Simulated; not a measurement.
# AgMgAs, HSE06 with spin-orbit coupling: a self-consistent calculation at fixed positions

Program: an electronic-structure code (development build), plane waves with its own PAW datasets. The cell is strained, with displaced atoms. It was generated, and needn't be a real material.

## Input

Lengths are in Å, energies in eV and positions fractional. Keys for the starting density, mixing and convergence are left out.

```yaml
crystal:
  lattice:
    - [-0.030223, 3.12582, 3.236234]
    - [3.127664, -0.00087, 3.20688]
    - [3.182014, 3.150817, -0.05522]
  atoms:
    - { symbol: Ag, position: [0.255866, 0.260562, 0.242251] }
    - { symbol: Mg, position: [0.994418, 0.020317, 0.961703] }
    - { symbol: As, position: [0.458976, 0.430063, 0.560093] }
kpoints:
  mp_grid: { grid: [3, 3, 3], shift: [0, 0, 0] }
magnetization:
  noncollinear: true
  spin_orbit: true
scf:
  occupations: { method: fermi_dirac, width: 0.0137 }
hamiltonian:
  pseudopotentials: { kind: paw_fr }
  xc: hse06
basis:
  ecutwfc: 420
```

## Result

The hybrid ran on the mesh above. Its free energy and density were then corrected to a 5×5×5 mesh, by adding the change that a PBE run showed between the two meshes.

- Free energy: -14374.0160 eV per cell, -4791.3387 eV per atom (its zero depends on the PAW datasets)
- Valence electrons: 44
- k-points at the start of the run: 14
- Spin: spinor wavefunctions, with every site's spin moment under 0.01 μB

Electrons near each atom are the smooth valence density's integral over a sphere (radii in Å: Ag 1.40, Mg 1.40, As 1.40). The spheres may overlap, only waves up to 11 Å⁻¹ are summed, and the values aren't ionic charges.

| Atom | Electrons |
|---|---|
| Ag 1 | 18.24 |
| Mg 2 | 8.81 |
| As 3 | 14.05 |

Long-wave Fourier components of the smooth valence density, as the integral over the cell of the density times exp(-iG·r), in electrons:

| h k l | d, Å | Re | Im |
|---|---|---|---|
| 0 0 1 | 3.729 | -2.52 | -8.31 |
| 1 0 0 | 3.690 | -3.89 | -17.0 |
| 0 1 0 | 3.646 | -3.61 | -20.0 |
| 1 1 1 | 3.645 | -2.45 | 11.8 |
| 1 1 0 | 3.248 | 2.07 | 7.47 |
| 0 1 1 | 3.169 | 4.41 | 1.69 |
| 1 0 1 | 3.139 | 4.11 | 0.57 |
| 1 0 -1 | 2.299 | 22.5 | 2.64 |
| 0 1 -1 | 2.266 | 20.9 | 2.41 |
| 2 1 1 | 2.248 | 22.3 | 4.53 |
| 1 2 1 | 2.239 | 21.4 | 4.35 |
| 1 1 2 | 2.238 | 23.2 | 1.82 |
| 1 -1 0 | 2.222 | 23.3 | -0.12 |
| 1 1 -1 | 1.968 | 0.77 | -16.0 |

This state isn't known to be the ground state.
